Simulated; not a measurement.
# Br5SnRb2, r2SCAN: a self-consistent calculation at fixed positions

Program: an electronic-structure code (development build), plane waves with its own PAW datasets. The cell is a crystal's, with a point defect. It was generated, and needn't be a real material.

## Input

Lengths are in Å, energies in eV and positions fractional. Keys for the starting density, mixing and convergence are left out.

```yaml
crystal:
  lattice:
    - [-0.024288, 5.269077, 5.114845]
    - [5.249937, -0.081645, 5.172202]
    - [5.326711, 5.403207, -0.158418]
  atoms:
    - { symbol: Br, position: [0.724294, 0.244705, 0.274884] }
    - { symbol: Br, position: [0.251639, 0.743664, 0.259693] }
    - { symbol: Br, position: [0.732379, 0.261445, 0.775427] }
    - { symbol: Br, position: [0.269662, 0.262912, 0.722615] }
    - { symbol: Br, position: [0.744216, 0.747827, 0.254396] }
    - { symbol: Sn, position: [0.493503, 0.500547, 0.507227] }
    - { symbol: Rb, position: [0.249465, 0.267481, 0.240357] }
    - { symbol: Rb, position: [0.749287, 0.764226, 0.739515] }
kpoints:
  mp_grid: { grid: [3, 3, 3], shift: [0.5, 0.5, 0.5] }
magnetization:
  spin_polarized: false
scf:
  occupations: { method: gaussian, width: 0.0903 }
  lower_state_search: "off"
hamiltonian:
  pseudopotentials: { kind: paw }
  xc: r2scan
total_charge: 2
basis:
  ecutwfc: 500
```

## Result

- Free energy: -26573.8911 eV per cell, -3321.7364 eV per atom (its zero depends on the PAW datasets)
- Energy extrapolated to zero smearing: -26573.8682 eV per cell
- Valence electrons: 65
- k-points at the start of the run: 14
- Spin: not polarised

Electrons near each atom are the smooth valence density's integral over a sphere (radii in Å: Br 1.40, Sn 1.40, Rb 1.40). The spheres may overlap, only waves up to 11 Å⁻¹ are summed, and the values aren't ionic charges.

| Atom | Electrons |
|---|---|
| Br 1 | 5.96 |
| Br 2 | 5.94 |
| Br 3 | 5.91 |
| Br 4 | 6.03 |
| Br 5 | 5.93 |
| Sn 6 | 12.08 |
| Rb 7 | 7.42 |
| Rb 8 | 7.41 |

Long-wave Fourier components of the smooth valence density, as its integral over the cell times exp(-iG·r), in electrons:

| h k l | d, Å | Re | Im |
|---|---|---|---|
| 0 0 1 | 6.261 | -13.3 | -5.36 |
| 0 1 0 | 6.141 | -12.9 | -5.70 |
| 1 0 0 | 6.054 | -14.2 | 5.20 |
| 1 1 1 | 6.015 | -11.1 | -5.64 |
| 1 0 1 | 5.373 | 2.91 | 0.01 |
| 0 1 1 | 5.300 | 13.5 | -0.26 |
| 1 1 0 | 5.219 | 3.03 | 3.84 |
| 0 1 -1 | 3.822 | 8.01 | -0.51 |
| 1 1 2 | 3.791 | 16.2 | 2.41 |
| 1 -1 0 | 3.756 | 16.1 | 0.29 |
| 1 0 -1 | 3.754 | 16.2 | 0.96 |
| 1 2 1 | 3.684 | 15.7 | -2.02 |
| 2 1 1 | 3.670 | 8.00 | 1.34 |
| 1 0 2 | 3.279 | -9.98 | -2.90 |

This state isn't known to be the ground state.
